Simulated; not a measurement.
# Eu2Os3Ga5, PBE: a self-consistent calculation at fixed positions

Program: an electronic-structure code (development build), plane waves with its own PAW datasets. The cell is a known structure type with other elements put in, then strained and with its atoms displaced. It was generated, and needn't be a real material.

## Input

Lengths are in Å, energies in eV and positions fractional. Keys for the starting density, mixing and convergence are left out.

```yaml
crystal:
  lattice:
    - [0.026997, 4.785676, 0.055448]
    - [0.689581, -2.316196, 6.080312]
    - [7.62365, -2.348871, -0.080213]
  atoms:
    - { symbol: Eu, position: [0.046921, 0.443382, 0.231806] }
    - { symbol: Eu, position: [0.389351, 0.558647, 0.782642] }
    - { symbol: Os, position: [0.875981, 0.873757, 0.396125] }
    - { symbol: Os, position: [0.595327, 0.136384, 0.590829] }
    - { symbol: Ga, position: [0.454267, 0.060297, 0.872028] }
    - { symbol: Ga, position: [0.548165, 0.949561, 0.117608] }
    - { symbol: Os, position: [0.979833, 0.996963, 0.99473] }
    - { symbol: Ga, position: [0.713124, 0.48435, 0.50713] }
    - { symbol: Ga, position: [0.344853, 0.964129, 0.315124] }
    - { symbol: Ga, position: [0.062275, 0.029605, 0.677097] }
kpoints:
  mp_grid: { grid: [4, 3, 3], shift: [0.5, 0.5, 0.5] }
magnetization:
  spin_polarized: false
scf:
  occupations: { method: fermi_dirac }
  lower_state_search: "off"
hamiltonian:
  pseudopotentials: { kind: paw }
  xc: pbe
basis:
  ecutwfc: 420
```

## Result

- Free energy: -70583.6560 eV per cell, -7058.3656 eV per atom (its zero depends on the PAW datasets)
- Energy extrapolated to zero smearing: -70582.6891 eV per cell
- Valence electrons: 147
- k-points at the start of the run: 18
- Spin: not polarised

Electrons near each atom are the smooth valence density's integral over a sphere (radii in Å: Eu 1.40, Os 1.40, Ga 1.40). The spheres may overlap, only waves up to 11 Å⁻¹ are summed, and the values aren't ionic charges.

| Atom | Electrons |
|---|---|
| Eu 1 | 14.62 |
| Eu 2 | 14.63 |
| Os 3 | 14.87 |
| Os 4 | 15.01 |
| Ga 5 | 13.27 |
| Ga 6 | 13.25 |
| Os 7 | 14.75 |
| Ga 8 | 12.61 |
| Ga 9 | 12.74 |
| Ga 10 | 12.80 |

Long-wave Fourier components of the smooth valence density, as its integral over the cell times exp(-iG·r), in electrons:

| h k l | d, Å | Re | Im |
|---|---|---|---|
| 0 0 1 | 7.593 | -9.48 | 0.14 |
| 0 1 0 | 6.112 | 39.3 | -1.54 |
| 0 1 1 | 5.032 | 23.0 | 1.76 |
| 0 1 -1 | 4.529 | 0.66 | 2.82 |
| 1 0 0 | 4.364 | -6.01 | 3.04 |
| 1 -1 -1 | 4.279 | -5.87 | 2.71 |
| 1 0 -1 | 4.252 | -6.18 | -0.32 |
| 1 -1 0 | 4.209 | -4.43 | -4.19 |
| 0 0 2 | 3.796 | -5.44 | 1.86 |
| 1 0 1 | 3.442 | 2.49 | -30.1 |
| 0 1 2 | 3.392 | -0.58 | -2.10 |
| 1 -1 -2 | 3.381 | 2.69 | -28.8 |
| 1 0 -2 | 3.283 | -7.93 | 32.9 |
| 1 -1 1 | 3.280 | -0.56 | 35.7 |

This state isn't known to be the ground state.
